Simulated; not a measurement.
# Ag2Pd2S4, PBE: a self-consistent calculation at fixed positions

Program: an electronic-structure code (development build), plane waves with its own PAW datasets. The cell is a known structure type with other elements put in, at an estimated volume. It was generated, and needn't be a real material.

## Input

Lengths are in Å, energies in eV and positions fractional. Keys for the starting density, mixing and convergence are left out.

```yaml
crystal:
  lattice:
    - [0.0, 5.625635, 0.0]
    - [5.625635, 0.0, 0.0]
    - [2.812818, 2.812818, -5.123632]
  atoms:
    - { symbol: Ag, position: [0.0, 0.0, 0.0] }
    - { symbol: Ag, position: [0.75, 0.25, 0.5] }
    - { symbol: Pd, position: [0.5, 0.5, 0.0], spin: 1, spin_axis: [1.0, 0.0, 0.0] }
    - { symbol: Pd, position: [0.25, 0.75, 0.5], spin: 1, spin_axis: [-0.5, 0.86602, 0.0] }
    - { symbol: S, position: [0.375, 0.395, 0.75] }
    - { symbol: S, position: [0.605, 0.125, 0.25] }
    - { symbol: S, position: [0.875, 0.855, 0.75] }
    - { symbol: S, position: [0.145, 0.625, 0.25] }
kpoints:
  mp_grid: { grid: [4, 4, 4], shift: [0.0, 0.0, 0.0] }
magnetization:
  noncollinear: true
  spin_orbit: false
scf:
  occupations: { method: fermi_dirac, width: 0.0324 }
hamiltonian:
  pseudopotentials: { kind: paw }
  xc: pbe
basis:
  ecutwfc: 420
```

## Result

- Free energy: -32734.8664 eV per cell, -4091.8583 eV per atom (its zero depends on the PAW datasets)
- Energy extrapolated to zero smearing: -32734.8545 eV per cell
- Valence electrons: 98
- k-points at the start of the run: 13
- Spin: spinor wavefunctions, with every site's spin moment under 0.01 μB

Electrons near each atom are the smooth valence density's integral over a sphere (radii in Å: Ag 1.40, Pd 1.40, S 1.32). The spheres may overlap, only waves up to 11 Å⁻¹ are summed, and the values aren't ionic charges.

| Atom | Electrons |
|---|---|
| Ag 1 | 18.19 |
| Ag 2 | 18.19 |
| Pd 3 | 17.51 |
| Pd 4 | 17.51 |
| S 5 | 5.49 |
| S 6 | 5.49 |
| S 7 | 5.49 |
| S 8 | 5.49 |

Long-wave Fourier components of the smooth valence density, as its integral over the cell times exp(-iG·r), in electrons:

| h k l | d, Å | Re | Im |
|---|---|---|---|
| 1 0 1 | 4.931 | 0.23 | -0.23 |
| 0 1 0 | 4.931 | 0.23 | -0.23 |
| 0 1 1 | 4.931 | 0.23 | 0.23 |
| 1 0 0 | 4.931 | 0.23 | 0.23 |
| 1 1 2 | 3.142 | 49.9 | -11.0 |
| 1 -1 1 | 3.142 | 49.9 | 11.0 |
| 1 1 0 | 3.142 | 49.9 | 11.0 |
| 1 -1 -1 | 3.142 | 49.9 | -11.0 |
| 0 1 2 | 2.920 | 1.50 | -1.50 |
| 0 1 -1 | 2.920 | 1.50 | 1.50 |
| 1 0 2 | 2.920 | 1.50 | 1.50 |
| 1 0 -1 | 2.920 | 1.50 | -1.50 |
| 0 2 1 | 2.813 | 36.9 | 0.00 |
| 2 0 1 | 2.813 | 36.9 | 0.00 |

This state isn't known to be the ground state.
